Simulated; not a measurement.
# TiLi2O2, r2SCAN +U with spin-orbit coupling: a self-consistent calculation at fixed positions

Program: an electronic-structure code (development build), plane waves with its own PAW datasets. The cell is a known structure type with other elements put in, at an estimated volume. It was generated, and needn't be a real material.

## Input

Lengths are in Å, energies in eV and positions fractional. Keys for the starting density, mixing and convergence are left out.

```yaml
crystal:
  lattice:
    - [0.0, 2.840335, 0.0]
    - [3.825611, 0.0, 0.0]
    - [1.912806, 1.420167, -4.612606]
  atoms:
    - { symbol: Ti, position: [0.0, 0.5, 0.0], spin: 1, spin_axis: [0.36845, 0.27356, -0.88849] }
    - { symbol: Li, position: [0.293, 0.793, 0.414] }
    - { symbol: Li, position: [0.707, 0.207, 0.586] }
    - { symbol: O, position: [0.356, 0.356, 0.288] }
    - { symbol: O, position: [0.644, 0.644, 0.712] }
kpoints:
  mp_grid: { grid: [7, 5, 4], shift: [0.5, 0.0, 0.0] }
magnetization:
  noncollinear: true
  spin_orbit: true
scf:
  occupations: { method: fermi_dirac }
hamiltonian:
  pseudopotentials: { kind: paw_fr }
  xc: r2scan
  hubbard:
    projectors: all-electron-ortho-atomic
    sites: [{ species: Ti, l: d, u_eff: 2.18 }]
basis:
  ecutwfc: 500
```

## Result

- Free energy: -4055.3333 eV per cell, -811.0667 eV per atom (its zero depends on the PAW datasets)
- Energy extrapolated to zero smearing: -4055.3329 eV per cell
- Valence electrons: 30
- k-points at the start of the run: 71
- Spin: spinor wavefunctions, with every site's spin moment under 0.01 μB

Electrons near each atom are the smooth valence density's integral over a sphere (radii in Å: Ti 1.40, Li 1.40, O 0.95). The spheres may overlap, only waves up to 11 Å⁻¹ are summed, and the values aren't ionic charges.

| Atom | Electrons |
|---|---|
| Ti 1 | 11.73 |
| Li 2 | 3.70 |
| Li 3 | 3.70 |
| O 4 | 5.85 |
| O 5 | 5.85 |

Eigenvalues of the Hubbard occupation matrices (spin and orbital together):

- Ti 1 3d: 0.09 0.09 0.09 0.10 0.13 0.13 0.24 0.24 0.74 0.74

Long-wave Fourier components of the smooth valence density, as its integral over the cell times exp(-iG·r), in electrons:

| h k l | d, Å | Re | Im |
|---|---|---|---|
| 0 0 1 | 4.613 | 2.88 | 0.00 |
| 0 1 1 | 3.534 | -13.0 | 0.00 |
| 0 1 0 | 3.534 | -13.0 | 0.00 |
| 1 0 0 | 2.715 | 0.62 | 0.00 |
| 1 0 1 | 2.715 | 0.62 | 0.00 |
| 0 1 2 | 2.397 | -1.32 | 0.00 |
| 0 1 -1 | 2.397 | -1.32 | 0.00 |
| 0 0 2 | 2.306 | 0.88 | 0.00 |
| 1 1 1 | 2.280 | -1.63 | 0.00 |
| 1 -1 0 | 2.280 | -1.63 | 0.00 |
| 1 0 -1 | 2.087 | 13.5 | 0.00 |
| 1 0 2 | 2.087 | 13.5 | 0.00 |
| 1 -1 -1 | 2.044 | -3.83 | 0.00 |
| 1 1 0 | 2.044 | -3.83 | 0.00 |

This state isn't known to be the ground state.
